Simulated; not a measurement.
# Ni4P4, PBE: a self-consistent calculation at fixed positions

Program: an electronic-structure code (development build), plane waves with its own PAW datasets. The cell is a crystal's, with a point defect. It was generated, and needn't be a real material.

## Input

Lengths are in Å, energies in eV and positions fractional. Keys for the starting density, mixing and convergence are left out.

```yaml
crystal:
  lattice:
    - [5.580381, 0.04227, -0.061224]
    - [0.038322, 5.079883, -0.017228]
    - [-0.035877, -0.011135, 3.286702]
  atoms:
    - { symbol: Ni, position: [0.218761, 0.006402, 0.204453] }
    - { symbol: Ni, position: [0.760445, 0.006235, 0.830048] }
    - { symbol: Ni, position: [0.647554, 0.475114, 0.684349] }
    - { symbol: P, position: [0.308186, 0.534499, 0.262939] }
    - { symbol: P, position: [0.642921, 0.200658, 0.2629] }
    - { symbol: P, position: [0.448185, 0.754497, 0.793386] }
    - { symbol: Ni, position: [0.0769, 0.293126, 0.757536] }
    - { symbol: P, position: [0.916502, 0.714254, 0.294108] }
kpoints:
  mp_grid: { grid: [3, 4, 6], shift: [0.0, 0.5, 0.5] }
magnetization:
  spin_polarized: false
scf:
  occupations: { method: fermi_dirac, width: 0.1258 }
  lower_state_search: "off"
hamiltonian:
  pseudopotentials: { kind: paw }
  xc: pbe
basis:
  ecutwfc: 420
```

## Result

- Free energy: -26377.9511 eV per cell, -3297.2439 eV per atom (its zero depends on the PAW datasets)
- Energy extrapolated to zero smearing: -26377.8280 eV per cell
- Valence electrons: 92
- k-points at the start of the run: 36
- Spin: not polarised

Electrons near each atom are the smooth valence density's integral over a sphere (radii in Å: Ni 1.38, P 1.39). The spheres may overlap, only waves up to 11 Å⁻¹ are summed, and the values aren't ionic charges.

| Atom | Electrons |
|---|---|
| Ni 1 | 18.05 |
| Ni 2 | 18.89 |
| Ni 3 | 19.06 |
| P 4 | 5.35 |
| P 5 | 6.07 |
| P 6 | 6.20 |
| Ni 7 | 17.88 |
| P 8 | 4.77 |

Long-wave Fourier components of the smooth valence density, as its integral over the cell times exp(-iG·r), in electrons:

| h k l | d, Å | Re | Im |
|---|---|---|---|
| 1 0 0 | 5.579 | 5.09 | 5.89 |
| 0 1 0 | 5.079 | 9.04 | -15.1 |
| 1 1 0 | 3.784 | 6.25 | -17.5 |
| 1 -1 0 | 3.728 | 11.8 | 3.34 |
| 0 0 1 | 3.286 | 5.53 | 21.9 |
| 1 0 -1 | 2.859 | 30.9 | -3.64 |
| 1 0 1 | 2.805 | -22.1 | -0.66 |
| 2 0 0 | 2.789 | -20.8 | -25.1 |
| 0 1 -1 | 2.767 | 1.99 | 15.0 |
| 0 1 1 | 2.751 | 28.4 | -15.2 |
| 0 2 0 | 2.540 | 23.9 | 6.64 |
| 1 1 -1 | 2.506 | -0.62 | 6.13 |
| 1 -1 -1 | 2.477 | 24.0 | 2.43 |
| 2 1 0 | 2.461 | -35.5 | 6.19 |

This state isn't known to be the ground state.
